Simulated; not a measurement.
# Ho4Se4, PBE: a self-consistent calculation at fixed positions

Program: an electronic-structure code (development build), plane waves with its own PAW datasets. The cell is strained, with displaced atoms. It was generated, and needn't be a real material.

## Input

Lengths are in Å, energies in eV and positions fractional. Keys for the starting density, mixing and convergence are left out.

```yaml
crystal:
  lattice:
    - [-2.806997, 2.96448, 5.758952]
    - [2.844452, -2.912, 5.751439]
    - [2.647742, 2.760258, 0.022484]
  atoms:
    - { symbol: Ho, position: [0.964026, 0.985961, 0.016181], spin: 4.0 }
    - { symbol: Ho, position: [0.993846, 0.484036, 0.511802], spin: -4.0 }
    - { symbol: Ho, position: [0.520197, 0.982071, 0.508371], spin: 4.0 }
    - { symbol: Ho, position: [0.501209, 0.512847, 0.024506], spin: -4.0 }
    - { symbol: Se, position: [0.249176, 0.227413, 0.001084] }
    - { symbol: Se, position: [0.243527, 0.711497, 0.449835] }
    - { symbol: Se, position: [0.776429, 0.270758, 0.501676] }
    - { symbol: Se, position: [0.743135, 0.763156, 0.001387] }
kpoints:
  mp_grid: { grid: [3, 3, 5], shift: [0.5, 0.0, 0.5] }
magnetization:
  spin_polarized: true
scf:
  occupations: { method: fermi_dirac }
hamiltonian:
  pseudopotentials: { kind: paw }
  xc: pbe
basis:
  ecutwfc: 420
```

## Result

- Free energy: -67166.6328 eV per cell, -8395.8291 eV per atom (its zero depends on the PAW datasets)
- Energy extrapolated to zero smearing: -67166.4207 eV per cell
- Valence electrons: 148
- k-points at the start of the run: 23
- Spin: collinear
- Total spin moment of the cell: about 0.0 μB

Electrons near each atom are the smooth valence density's integral over a sphere (radii in Å: Ho 1.40, Se 1.40). The spheres may overlap, only waves up to 11 Å⁻¹ are summed, and the values aren't ionic charges. The spin moments are the program's own, from other spheres that don't overlap.

| Atom | Electrons | Spin moment, μB |
|---|---|---|
| Ho 1 | 19.09 | 3.39 |
| Ho 2 | 19.12 | -3.39 |
| Ho 3 | 19.09 | 3.38 |
| Ho 4 | 19.10 | -3.37 |
| Se 5 | 15.22 | 0.00 |
| Se 6 | 15.34 | 0.00 |
| Se 7 | 15.38 | 0.00 |
| Se 8 | 15.46 | 0.00 |

Long-wave Fourier components of the smooth valence density, as its integral over the cell times exp(-iG·r), in electrons:

| h k l | d, Å | Re | Im |
|---|---|---|---|
| 1 0 0 | 6.654 | 2.13 | 7.25 |
| 0 1 0 | 6.645 | -2.18 | 3.19 |
| 1 1 0 | 5.755 | -1.83 | 0.04 |
| 1 -1 0 | 4.073 | 0.35 | 11.1 |
| 0 0 1 | 3.822 | 0.41 | -5.98 |
| 2 1 0 | 3.473 | 5.39 | 3.59 |
| 1 2 0 | 3.469 | -17.2 | 9.51 |
| 1 0 1 | 3.372 | -6.77 | 1.52 |
| 0 1 -1 | 3.351 | 2.92 | 1.85 |
| 2 0 0 | 3.327 | 10.1 | 5.34 |
| 0 2 0 | 3.322 | 12.6 | 2.59 |
| 0 1 1 | 3.276 | 10.8 | 4.35 |
| 1 0 -1 | 3.259 | 0.32 | -0.48 |
| 1 1 1 | 3.200 | 12.9 | -4.47 |

This state isn't known to be the ground state. An open f shell has many self-consistent states, and a run often ends in a higher one.
